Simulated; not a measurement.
# F6PdZn, r2SCAN with spin-orbit coupling: a self-consistent calculation at fixed positions

Program: an electronic-structure code (development build), plane waves with its own PAW datasets. The cell is strained, with displaced atoms. It was generated, and needn't be a real material.

## Input

Lengths are in Å, energies in eV and positions fractional. Keys for the starting density, mixing and convergence are left out.

```yaml
crystal:
  lattice:
    - [2.545095, 4.296283, 0.042953]
    - [-2.41881, 4.223372, 0.037432]
    - [-0.037005, -2.7971, 4.457526]
  atoms:
    - { symbol: F, position: [0.242115, 0.604743, 0.761111] }
    - { symbol: F, position: [0.937755, 0.174561, 0.770735] }
    - { symbol: F, position: [0.576456, 0.939688, 0.78729] }
    - { symbol: F, position: [0.72526, 0.389826, 0.224852] }
    - { symbol: F, position: [0.043225, 0.736933, 0.210946] }
    - { symbol: F, position: [0.429522, 0.061983, 0.232412] }
    - { symbol: Pd, position: [0.967359, 0.007191, 0.013532], spin: 1, spin_axis: [-0.00703, -0.53151, 0.84702] }
    - { symbol: Zn, position: [0.453706, 0.480097, 0.453243] }
kpoints:
  mp_grid: { grid: [4, 5, 4], shift: [0.5, 0.5, 0.0] }
magnetization:
  noncollinear: true
  spin_orbit: true
scf:
  occupations: { method: gaussian, width: 0.0577 }
hamiltonian:
  pseudopotentials: { kind: paw_fr }
  xc: r2scan
basis:
  ecutwfc: 500
```

## Result

- Free energy: -15156.0778 eV per cell, -1894.5097 eV per atom (its zero depends on the PAW datasets)
- Energy extrapolated to zero smearing: -15156.0778 eV per cell
- Valence electrons: 72
- k-points at the start of the run: 80
- Spin: spinor wavefunctions, with every site's spin moment under 0.01 μB

Electrons near each atom are the smooth valence density's integral over a sphere (radii in Å: F 0.96, Pd 1.40, Zn 1.40). The spheres may overlap, only waves up to 11 Å⁻¹ are summed, and the values aren't ionic charges.

| Atom | Electrons |
|---|---|
| F 1 | 6.70 |
| F 2 | 6.83 |
| F 3 | 6.69 |
| F 4 | 6.79 |
| F 5 | 6.81 |
| F 6 | 6.70 |
| Pd 7 | 18.59 |
| Zn 8 | 11.52 |

Long-wave Fourier components of the smooth valence density, as its integral over the cell times exp(-iG·r), in electrons:

| h k l | d, Å | Re | Im |
|---|---|---|---|
| 0 0 1 | 4.484 | 10.7 | -3.95 |
| 1 0 0 | 4.147 | 4.21 | 0.83 |
| 0 1 0 | 4.047 | 8.23 | -1.33 |
| 1 1 -1 | 4.037 | 3.67 | 0.19 |
| 1 0 -1 | 3.630 | 18.7 | 3.06 |
| 1 1 0 | 3.629 | 22.5 | 8.98 |
| 0 1 -1 | 3.570 | 23.3 | -3.17 |
| 1 0 1 | 2.674 | 19.2 | 7.37 |
| 0 1 1 | 2.643 | 17.4 | 4.85 |
| 1 1 -2 | 2.615 | 14.2 | 0.99 |
| 2 1 -1 | 2.496 | 1.66 | 4.55 |
| 1 -1 0 | 2.481 | 3.45 | 3.47 |
| 1 2 -1 | 2.433 | 3.06 | -0.76 |
| 1 1 1 | 2.294 | 3.05 | -1.60 |

This state isn't known to be the ground state.
